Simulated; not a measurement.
# Hg2I4, LDA with spin-orbit coupling: a self-consistent calculation at fixed positions

Program: an electronic-structure code (development build), plane waves with its own PAW datasets. The cell matches entry 9015723 of the Crystallography Open Database, at 1.046 times its volume per atom.

## Input

Lengths are in Å, energies in eV and positions fractional. Keys for the starting density, mixing and convergence are left out.

```yaml
crystal:
  lattice:
    - [4.42564688, 0.0, 0.0]
    - [0.0, 4.42564688, 0.0]
    - [0.0, 0.0, 12.52275356]
  atoms:
    - { symbol: Hg, position: [0.25, 0.75, 0.25] }
    - { symbol: Hg, position: [0.75, 0.25, 0.75] }
    - { symbol: I, position: [0.25, 0.25, 0.3909] }
    - { symbol: I, position: [0.25, 0.25, 0.8909] }
    - { symbol: I, position: [0.75, 0.75, 0.6091] }
    - { symbol: I, position: [0.75, 0.75, 0.1091] }
kpoints:
  mp_grid: { grid: [4, 4, 2], shift: [0.5, 0.5, 0.5] }
magnetization:
  noncollinear: true
  spin_orbit: true
scf:
  occupations: { method: fermi_dirac }
hamiltonian:
  pseudopotentials: { kind: paw_fr }
  xc: lda
basis:
  ecutwfc: 420
```

## Result

- Free energy: -56559.6828 eV per cell, -9426.6138 eV per atom (its zero depends on the PAW datasets)
- Energy extrapolated to zero smearing: -56559.6827 eV per cell
- Valence electrons: 108
- k-points at the start of the run: 3
- Spin: spinor wavefunctions, with every site's spin moment under 0.01 μB

Electrons near each atom are the smooth valence density's integral over a sphere (radii in Å: Hg 1.40, I 1.40). The spheres may overlap, only waves up to 11 Å⁻¹ are summed, and the values aren't ionic charges.

| Atom | Electrons |
|---|---|
| Hg 1 | 18.54 |
| Hg 2 | 18.54 |
| I 3 | 15.04 |
| I 4 | 15.04 |
| I 5 | 15.04 |
| I 6 | 15.04 |

Long-wave Fourier components of the smooth valence density, as its integral over the cell times exp(-iG·r), in electrons:

| h k l | d, Å | Re | Im |
|---|---|---|---|
| 0 0 2 | 6.261 | -23.6 | 0.00 |
| 0 1 1 | 4.173 | 30.6 | 0.00 |
| 0 1 -1 | 4.173 | -30.6 | 0.00 |
| 1 0 1 | 4.173 | -30.6 | 0.00 |
| 1 0 -1 | 4.173 | 30.6 | 0.00 |
| 0 1 2 | 3.614 | 45.6 | 0.00 |
| 0 1 -2 | 3.614 | -45.6 | 0.00 |
| 1 0 2 | 3.614 | 45.6 | 0.00 |
| 1 0 -2 | 3.614 | -45.6 | 0.00 |
| 0 0 4 | 3.131 | -12.9 | 0.00 |
| 1 1 0 | 3.129 | -16.0 | 0.00 |
| 1 -1 0 | 3.129 | 16.0 | 0.00 |
| 0 1 3 | 3.037 | -25.3 | 0.00 |
| 0 1 -3 | 3.037 | 25.3 | 0.00 |

This state isn't known to be the ground state.
